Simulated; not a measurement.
# Pt3Y3Sn2, PBE: a self-consistent calculation at fixed positions

Program: an electronic-structure code (development build), plane waves with its own PAW datasets. The cell is a crystal's, with a point defect. It was generated, and needn't be a real material.

## Input

Lengths are in Å, energies in eV and positions fractional. Keys for the starting density, mixing and convergence are left out.

```yaml
crystal:
  lattice:
    - [7.408158, 0.038545, 0.012801]
    - [-3.670699, 6.397462, 0.029032]
    - [0.006844, 0.021874, 3.979286]
  atoms:
    - { symbol: Pt, position: [0.308638, 0.639157, 0.069218] }
    - { symbol: Pt, position: [0.65904, 0.34276, 0.985762] }
    - { symbol: "Y", position: [0.581619, 0.001297, 0.501181] }
    - { symbol: "Y", position: [0.374292, 0.398022, 0.537125] }
    - { symbol: "Y", position: [0.011201, 0.604659, 0.477224] }
    - { symbol: Pt, position: [0.0119, 0.007994, 0.483643] }
    - { symbol: Sn, position: [0.235791, 0.952805, 0.0181] }
    - { symbol: Sn, position: [0.993007, 0.258837, 0.977568] }
kpoints:
  mp_grid: { grid: [3, 3, 5], shift: [0.0, 0.0, 0.0] }
magnetization:
  spin_polarized: false
scf:
  occupations: { method: fermi_dirac }
  lower_state_search: "off"
hamiltonian:
  pseudopotentials: { kind: paw }
  xc: pbe
basis:
  ecutwfc: 420
```

## Result

- Free energy: -61169.8117 eV per cell, -7646.2265 eV per atom (its zero depends on the PAW datasets)
- Energy extrapolated to zero smearing: -61169.7262 eV per cell
- Valence electrons: 115
- k-points at the start of the run: 23
- Spin: not polarised

Electrons near each atom are the smooth valence density's integral over a sphere (radii in Å: Pt 1.40, Y 1.40, Sn 1.40). The spheres may overlap, only waves up to 11 Å⁻¹ are summed, and the values aren't ionic charges.

| Atom | Electrons |
|---|---|
| Pt 1 | 17.21 |
| Pt 2 | 16.94 |
| Y 3 | 8.84 |
| Y 4 | 8.94 |
| Y 5 | 9.01 |
| Pt 6 | 17.06 |
| Sn 7 | 12.50 |
| Sn 8 | 12.46 |

Long-wave Fourier components of the smooth valence density, as its integral over the cell times exp(-iG·r), in electrons:

| h k l | d, Å | Re | Im |
|---|---|---|---|
| 1 0 0 | 6.445 | 9.58 | -16.9 |
| 0 1 0 | 6.416 | 2.45 | -10.4 |
| 1 -1 0 | 6.387 | -8.38 | -0.17 |
| 0 0 1 | 3.979 | 11.8 | -4.96 |
| 1 1 0 | 3.721 | 31.8 | -2.03 |
| 2 -1 0 | 3.704 | 21.3 | -0.79 |
| 1 -2 0 | 3.688 | 14.7 | 2.34 |
| 1 0 1 | 3.399 | -15.4 | -6.56 |
| 0 1 1 | 3.398 | -6.48 | -7.32 |
| 1 -1 -1 | 3.381 | -22.9 | -4.40 |
| 1 -1 1 | 3.373 | -17.8 | 1.40 |
| 1 0 -1 | 3.373 | -3.42 | -5.26 |
| 0 1 -1 | 3.365 | -21.8 | -7.27 |
| 2 0 0 | 3.222 | 6.52 | -5.25 |

This state isn't known to be the ground state.
